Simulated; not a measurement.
# C4S4Hg6, PBE: a self-consistent calculation at fixed positions

Program: an electronic-structure code (development build), plane waves with its own PAW datasets. The cell is a known structure type with other elements put in, then strained and with its atoms displaced. It was generated, and needn't be a real material.

## Input

Lengths are in Å, energies in eV and positions fractional. Keys for the starting density, mixing and convergence are left out.

```yaml
crystal:
  lattice:
    - [-3.912446, 3.871877, 4.105034]
    - [3.792986, -3.812604, 3.926301]
    - [4.036324, 3.936481, -4.045761]
  atoms:
    - { symbol: C, position: [0.095056, 0.067927, 0.061688] }
    - { symbol: C, position: [0.525568, 0.016199, 0.453304] }
    - { symbol: C, position: [0.409178, 0.497104, 0.994712] }
    - { symbol: C, position: [0.014016, 0.431355, 0.496093] }
    - { symbol: S, position: [0.553757, 0.539907, 0.552728] }
    - { symbol: S, position: [0.493555, 0.019753, 0.916717] }
    - { symbol: S, position: [0.937057, 0.49369, 0.996678] }
    - { symbol: S, position: [0.993891, 0.929155, 0.521054] }
    - { symbol: Hg, position: [0.256717, 0.615305, 0.324305] }
    - { symbol: Hg, position: [0.749979, 0.928897, 0.168271] }
    - { symbol: Hg, position: [0.325029, 0.227099, 0.579185] }
    - { symbol: Hg, position: [0.202566, 0.786842, 0.970571] }
    - { symbol: Hg, position: [0.587391, 0.323055, 0.262772] }
    - { symbol: Hg, position: [0.920087, 0.135914, 0.716232] }
kpoints:
  mp_grid: { grid: [3, 3, 3], shift: [0.0, 0.0, 0.0] }
magnetization:
  spin_polarized: false
scf:
  occupations: { method: tetrahedron }
  lower_state_search: "off"
hamiltonian:
  pseudopotentials: { kind: paw }
  xc: pbe
basis:
  ecutwfc: 420
```

## Result

- Free energy: -87463.4351 eV per cell, -6247.3882 eV per atom (its zero depends on the PAW datasets)
- Valence electrons: 160
- k-points at the start of the run: 14
- Spin: not polarised

Electrons near each atom are the smooth valence density's integral over a sphere (radii in Å: C 1.06, S 1.32, Hg 1.40). The spheres may overlap, only waves up to 11 Å⁻¹ are summed, and the values aren't ionic charges.

| Atom | Electrons |
|---|---|
| C 1 | 3.24 |
| C 2 | 3.31 |
| C 3 | 3.15 |
| C 4 | 3.12 |
| S 5 | 5.64 |
| S 6 | 5.53 |
| S 7 | 5.59 |
| S 8 | 6.30 |
| Hg 9 | 18.86 |
| Hg 10 | 18.67 |
| Hg 11 | 18.78 |
| Hg 12 | 18.82 |
| Hg 13 | 18.93 |
| Hg 14 | 19.21 |

Long-wave Fourier components of the smooth valence density, as its integral over the cell times exp(-iG·r), in electrons:

| h k l | d, Å | Re | Im |
|---|---|---|---|
| 1 0 -1 | 5.690 | -0.29 | -16.7 |
| 1 0 0 | 5.640 | -3.22 | -14.6 |
| 0 0 1 | 5.616 | -2.94 | -16.9 |
| 0 1 -1 | 5.553 | -5.82 | 12.8 |
| 0 1 0 | 5.519 | 12.3 | -10.6 |
| 1 -1 0 | 5.439 | -2.21 | 8.28 |
| 1 1 -1 | 4.014 | -19.7 | 4.11 |
| 1 -1 -1 | 3.912 | -18.5 | -11.2 |
| 1 -1 1 | 3.902 | -20.3 | 9.41 |
| 1 1 -2 | 3.282 | -20.6 | -30.5 |
| 2 0 -1 | 3.280 | 16.4 | -33.9 |
| 1 0 -2 | 3.266 | -14.8 | -25.2 |
| 1 1 0 | 3.249 | 25.7 | 27.0 |
| 1 0 1 | 3.238 | 15.0 | 24.5 |

This state isn't known to be the ground state.
